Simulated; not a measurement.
# Mn2S4Cs4, PBE +U: a self-consistent calculation at fixed positions

Program: an electronic-structure code (development build), plane waves with its own PAW datasets. The cell is strained, with displaced atoms. It was generated, and needn't be a real material.

## Input

Lengths are in Å, energies in eV and positions fractional. Keys for the starting density, mixing and convergence are left out.

```yaml
crystal:
  lattice:
    - [0.013644, -0.005435, 6.361566]
    - [7.444785, 0.006923, 0.016144]
    - [3.721857, 6.743735, -3.17855]
  symmetry: { detect: false, time_reversal: true }
  atoms:
    - { symbol: Mn, position: [0.248733, 0.003976, 0.990543], spin: 4.5 }
    - { symbol: Mn, position: [0.737862, 0.988686, 0.006754], spin: 4.5 }
    - { symbol: S, position: [0.916407, 0.266517, 0.817927] }
    - { symbol: S, position: [0.096422, 0.729229, 0.18101] }
    - { symbol: S, position: [0.595893, 0.071694, 0.188462] }
    - { symbol: S, position: [0.388991, 0.917812, 0.79868] }
    - { symbol: Cs, position: [0.146453, 0.197282, 0.295788] }
    - { symbol: Cs, position: [0.854028, 0.805937, 0.693839] }
    - { symbol: Cs, position: [0.354812, 0.501507, 0.689778] }
    - { symbol: Cs, position: [0.652428, 0.512366, 0.297001] }
kpoints:
  mp_grid: { grid: [3, 3, 3], shift: [0.5, 0.5, 0.5] }
magnetization:
  spin_polarized: true
scf:
  occupations: { method: fermi_dirac }
  lower_state_search: standard
hamiltonian:
  pseudopotentials: { kind: paw }
  xc: pbe
  hubbard:
    projectors: all-electron-ortho-atomic
    sites:
      - { species: Mn, l: d, u_eff: 5.83 }
      - { species: S, l: p, u_eff: 0.0 }
    v: [{ species: [Mn, S], l: [d, p], v: 0.67, r_cut: 2.779 }]
basis:
  ecutwfc: 420
```

## Result

- Free energy: -34096.5106 eV per cell, -3409.6511 eV per atom (its zero depends on the PAW datasets)
- Energy extrapolated to zero smearing: -34096.5106 eV per cell
- Valence electrons: 90
- k-points at the start of the run: 14
- Spin: collinear
- Total spin moment of the cell: about 0.0 μB

Electrons near each atom are the smooth valence density's integral over a sphere (radii in Å: Mn 1.40, S 1.32, Cs 1.40). The spheres may overlap, only waves up to 11 Å⁻¹ are summed, and the values aren't ionic charges. The spin moments are the program's own, from other spheres that don't overlap.

| Atom | Electrons | Spin moment, μB |
|---|---|---|
| Mn 1 | 14.21 | 4.18 |
| Mn 2 | 14.12 | -4.19 |
| S 3 | 5.38 | 0.00 |
| S 4 | 5.39 | 0.00 |
| S 5 | 5.43 | 0.00 |
| S 6 | 5.39 | 0.00 |
| Cs 7 | 6.71 | 0.00 |
| Cs 8 | 6.71 | 0.00 |
| Cs 9 | 6.70 | 0.00 |
| Cs 10 | 6.70 | 0.00 |

Long-wave Fourier components of the smooth valence density, as its integral over the cell times exp(-iG·r), in electrons:

| h k l | d, Å | Re | Im |
|---|---|---|---|
| 0 0 1 | 6.737 | 26.4 | 0.08 |
| 0 1 1 | 6.521 | 26.0 | 0.58 |
| 0 1 0 | 6.511 | 26.1 | 1.47 |
| 1 0 -1 | 5.756 | -2.21 | -0.29 |
| 1 0 0 | 5.749 | -0.21 | -0.61 |
| 1 1 0 | 4.847 | -1.76 | -0.93 |
| 1 -1 -1 | 4.826 | -2.03 | -0.09 |
| 1 1 -1 | 3.935 | -1.71 | -1.31 |
| 1 1 1 | 3.934 | -1.92 | 0.53 |
| 1 -1 -2 | 3.928 | -3.34 | 0.03 |
| 1 -1 0 | 3.919 | 2.02 | 0.36 |
| 0 1 2 | 3.849 | 31.4 | 0.60 |
| 0 1 -1 | 3.843 | 31.1 | -0.30 |
| 0 2 1 | 3.722 | 7.59 | 0.76 |

This state isn't known to be the ground state.
